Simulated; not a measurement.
# Fe2Ni4S7, a composed functional: a self-consistent calculation at fixed positions

Program: an electronic-structure code (development build), plane waves with its own PAW datasets. The cell is a crystal's, with a point defect. It was generated, and needn't be a real material.

## Input

Lengths are in Å, energies in eV and positions fractional. Keys for the starting density, mixing and convergence are left out.

```yaml
crystal:
  lattice:
    - [0.172014, 4.648134, 4.598547]
    - [4.66216, 0.291708, 4.478853]
    - [5.05515, 4.92143, -0.101282]
  atoms:
    - { symbol: Fe, position: [0.106828, 0.128257, 0.1461] }
    - { symbol: Fe, position: [0.862042, 0.851373, 0.874639] }
    - { symbol: Ni, position: [0.514332, 0.523176, 0.494076] }
    - { symbol: Ni, position: [0.971804, 0.552417, 0.499343] }
    - { symbol: Ni, position: [0.459808, 0.524295, 0.997213] }
    - { symbol: Ni, position: [0.515254, 0.977748, 0.480428] }
    - { symbol: S, position: [0.291194, 0.262029, 0.253358] }
    - { symbol: S, position: [0.263957, 0.729759, 0.76515] }
    - { symbol: S, position: [0.224336, 0.280154, 0.697524] }
    - { symbol: S, position: [0.758398, 0.28262, 0.731599] }
    - { symbol: S, position: [0.781132, 0.741438, 0.712483] }
    - { symbol: S, position: [0.246083, 0.739369, 0.239151] }
    - { symbol: S, position: [0.729135, 0.760662, 0.272102] }
kpoints:
  mp_grid: { grid: [4, 4, 3], shift: [0.5, 0.5, 0.0] }
magnetization:
  spin_polarized: false
scf:
  occupations: { method: fermi_dirac, width: 0.016 }
  lower_state_search: "off"
hamiltonian:
  pseudopotentials: { kind: paw }
  xc: { exchange: { slater: 0.3, b88: 0.7 }, correlation: lda }
basis:
  ecutwfc: 420
```

## Result

- Free energy: -38704.6438 eV per cell, -2977.2803 eV per atom (its zero depends on the PAW datasets)
- Energy extrapolated to zero smearing: -38704.6391 eV per cell
- Valence electrons: 146
- k-points at the start of the run: 24
- Spin: not polarised

Electrons near each atom are the smooth valence density's integral over a sphere (radii in Å: Fe 1.40, Ni 1.38, S 1.32). The spheres may overlap, only waves up to 11 Å⁻¹ are summed, and the values aren't ionic charges.

| Atom | Electrons |
|---|---|
| Fe 1 | 15.73 |
| Fe 2 | 16.36 |
| Ni 3 | 17.97 |
| Ni 4 | 18.88 |
| Ni 5 | 18.41 |
| Ni 6 | 18.28 |
| S 7 | 5.70 |
| S 8 | 5.73 |
| S 9 | 5.43 |
| S 10 | 5.51 |
| S 11 | 5.98 |
| S 12 | 5.77 |
| S 13 | 5.84 |

Long-wave Fourier components of the smooth valence density, as its integral over the cell times exp(-iG·r), in electrons:

| h k l | d, Å | Re | Im |
|---|---|---|---|
| 0 0 1 | 5.670 | -17.1 | 0.79 |
| 1 1 1 | 5.512 | 15.3 | 7.91 |
| 1 0 0 | 5.256 | -12.1 | -0.74 |
| 0 1 0 | 5.078 | -15.9 | 18.0 |
| 0 1 1 | 4.743 | 0.00 | -9.77 |
| 1 0 1 | 4.614 | -5.23 | -5.95 |
| 1 1 0 | 4.585 | -6.21 | 0.64 |
| 1 1 2 | 3.525 | -21.4 | -2.33 |
| 1 0 -1 | 3.378 | 27.0 | -10.0 |
| 2 1 1 | 3.266 | -26.1 | -18.2 |
| 0 1 -1 | 3.239 | 20.3 | 0.23 |
| 1 2 1 | 3.221 | -20.3 | 1.36 |
| 1 -1 0 | 3.125 | 26.9 | 3.94 |
| 0 1 2 | 2.983 | -46.7 | 10.8 |

This state isn't known to be the ground state.
